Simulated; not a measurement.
# P4, a composed functional: a self-consistent calculation at fixed positions

Program: an electronic-structure code (development build), plane waves with its own PAW datasets. The cell is a known structure type with other elements put in, then strained and with its atoms displaced. It was generated, and needn't be a real material.

## Input

Lengths are in Å, energies in eV and positions fractional. Keys for the starting density, mixing and convergence are left out.

```yaml
crystal:
  lattice:
    - [-3.408614, -0.025525, 0.00693]
    - [-0.031291, -4.162687, 0.075173]
    - [1.693846, -0.07981, 5.363359]
  atoms:
    - { symbol: P, position: [0.118468, 0.928509, 0.210234] }
    - { symbol: P, position: [0.58824, 0.554941, 0.213219] }
    - { symbol: P, position: [0.878519, 0.125915, 0.823023] }
    - { symbol: P, position: [0.442336, 0.400184, 0.82634] }
kpoints:
  mp_grid: { grid: [6, 4, 4], shift: [0.0, 0.0, 0.0] }
magnetization:
  spin_polarized: false
scf:
  occupations: { method: fermi_dirac }
  lower_state_search: "off"
hamiltonian:
  pseudopotentials: { kind: paw }
  xc: { exchange: r2scan, correlation: pbe }
basis:
  ecutwfc: 500
```

## Result

- Free energy: -3035.4405 eV per cell, -758.8601 eV per atom (its zero depends on the PAW datasets)
- Energy extrapolated to zero smearing: -3035.4326 eV per cell
- Valence electrons: 20
- k-points at the start of the run: 52
- Spin: not polarised

Electrons near each atom are the smooth valence density's integral over a sphere (radii in Å: P 1.39). The spheres may overlap, only waves up to 11 Å⁻¹ are summed, and the values aren't ionic charges.

| Atom | Electrons |
|---|---|
| P 1 | 4.66 |
| P 2 | 4.68 |
| P 3 | 5.22 |
| P 4 | 5.24 |

Long-wave Fourier components of the smooth valence density, as its integral over the cell times exp(-iG·r), in electrons:

| h k l | d, Å | Re | Im |
|---|---|---|---|
| 0 0 1 | 5.364 | 4.85 | -0.51 |
| 0 1 0 | 4.160 | -0.40 | -1.51 |
| 0 1 1 | 3.345 | 3.87 | -0.96 |
| 1 0 0 | 3.252 | -0.69 | 0.44 |
| 1 0 -1 | 3.245 | 0.69 | 0.39 |
| 0 1 -1 | 3.233 | -3.90 | -0.72 |
| 0 0 2 | 2.682 | -3.79 | 0.99 |
| 1 1 0 | 2.594 | 3.90 | -0.27 |
| 1 1 -1 | 2.563 | 3.40 | 0.24 |
| 1 -1 -1 | 2.554 | 2.92 | 0.55 |
| 1 -1 0 | 2.532 | 2.59 | -0.44 |
| 1 0 1 | 2.472 | -0.66 | 0.02 |
| 1 0 -2 | 2.463 | 0.64 | 0.07 |
| 0 1 2 | 2.291 | 1.40 | -0.07 |

This state isn't known to be the ground state.
